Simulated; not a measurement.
# Sr2Se2N6, a composed functional: a self-consistent calculation at fixed positions

Program: an electronic-structure code (development build), plane waves with its own PAW datasets. The cell is a known structure type with other elements put in, at an estimated volume. It was generated, and needn't be a real material.

## Input

Lengths are in Å, energies in eV and positions fractional. Keys for the starting density, mixing and convergence are left out.

```yaml
crystal:
  lattice:
    - [6.56594, 0.0, 0.0]
    - [0.0, 5.47135, 0.0]
    - [-1.332775, 0.0, 4.247944]
  atoms:
    - { symbol: Sr, position: [0.7016, 0.25, 0.3473] }
    - { symbol: Sr, position: [0.2984, 0.75, 0.6527] }
    - { symbol: Se, position: [0.1566, 0.25, 0.0639] }
    - { symbol: Se, position: [0.8434, 0.75, 0.9361] }
    - { symbol: "N", position: [0.1081, 0.25, 0.6735] }
    - { symbol: "N", position: [0.8919, 0.75, 0.3265] }
    - { symbol: "N", position: [0.3287, 0.4855, 0.1743] }
    - { symbol: "N", position: [0.6713, 0.9855, 0.8257] }
    - { symbol: "N", position: [0.6713, 0.5145, 0.8257] }
    - { symbol: "N", position: [0.3287, 0.0145, 0.1743] }
kpoints:
  mp_grid: { grid: [2, 2, 3], shift: [0, 0, 0] }
magnetization:
  spin_polarized: false
scf:
  occupations: { method: fermi_dirac }
hamiltonian:
  pseudopotentials: { kind: paw }
  xc:
    exchange: pbe
    correlation: pbe
    exx: { coeff: 0.384, omega: 0.103 }
basis:
  ecutwfc: 420
```

## Result

The hybrid ran on the mesh above. Its free energy and density were then corrected to a 3×4×4 mesh, by adding the change that a PBE run showed between the two meshes.

- Free energy: -20328.4683 eV per cell, -2032.8468 eV per atom (its zero depends on the PAW datasets)
- Valence electrons: 82
- k-points at the start of the run: 8
- Spin: not polarised

Electrons near each atom are the smooth valence density's integral over a sphere (radii in Å: Sr 1.40, Se 1.40, N 1.02). The spheres may overlap, only waves up to 11 Å⁻¹ are summed, and the values aren't ionic charges.

| Atom | Electrons |
|---|---|
| Sr 1 | 8.06 |
| Sr 2 | 8.06 |
| Se 3 | 16.91 |
| Se 4 | 16.91 |
| N 5 | 4.91 |
| N 6 | 4.91 |
| N 7 | 4.91 |
| N 8 | 4.91 |
| N 9 | 4.91 |
| N 10 | 4.91 |

Long-wave Fourier components of the smooth valence density, as its integral over the cell times exp(-iG·r), in electrons:

| h k l | d, Å | Re | Im |
|---|---|---|---|
| 1 0 0 | 6.265 | 9.27 | 0.00 |
| 0 0 1 | 4.248 | 19.5 | 0.00 |
| 1 0 -1 | 4.138 | 14.9 | 0.00 |
| 1 1 0 | 4.121 | -15.2 | 0.00 |
| 1 -1 0 | 4.121 | 15.2 | 0.00 |
| 0 1 1 | 3.355 | -12.0 | 0.00 |
| 0 1 -1 | 3.355 | 12.0 | 0.00 |
| 1 1 -1 | 3.300 | -24.7 | 0.00 |
| 1 -1 -1 | 3.300 | 24.7 | 0.00 |
| 2 0 0 | 3.132 | -22.8 | 0.00 |
| 1 0 1 | 3.110 | 0.41 | 0.00 |
| 2 0 -1 | 2.984 | -11.7 | 0.00 |
| 0 2 0 | 2.736 | -21.9 | 0.00 |
| 2 1 0 | 2.718 | -28.3 | 0.00 |

This state isn't known to be the ground state.
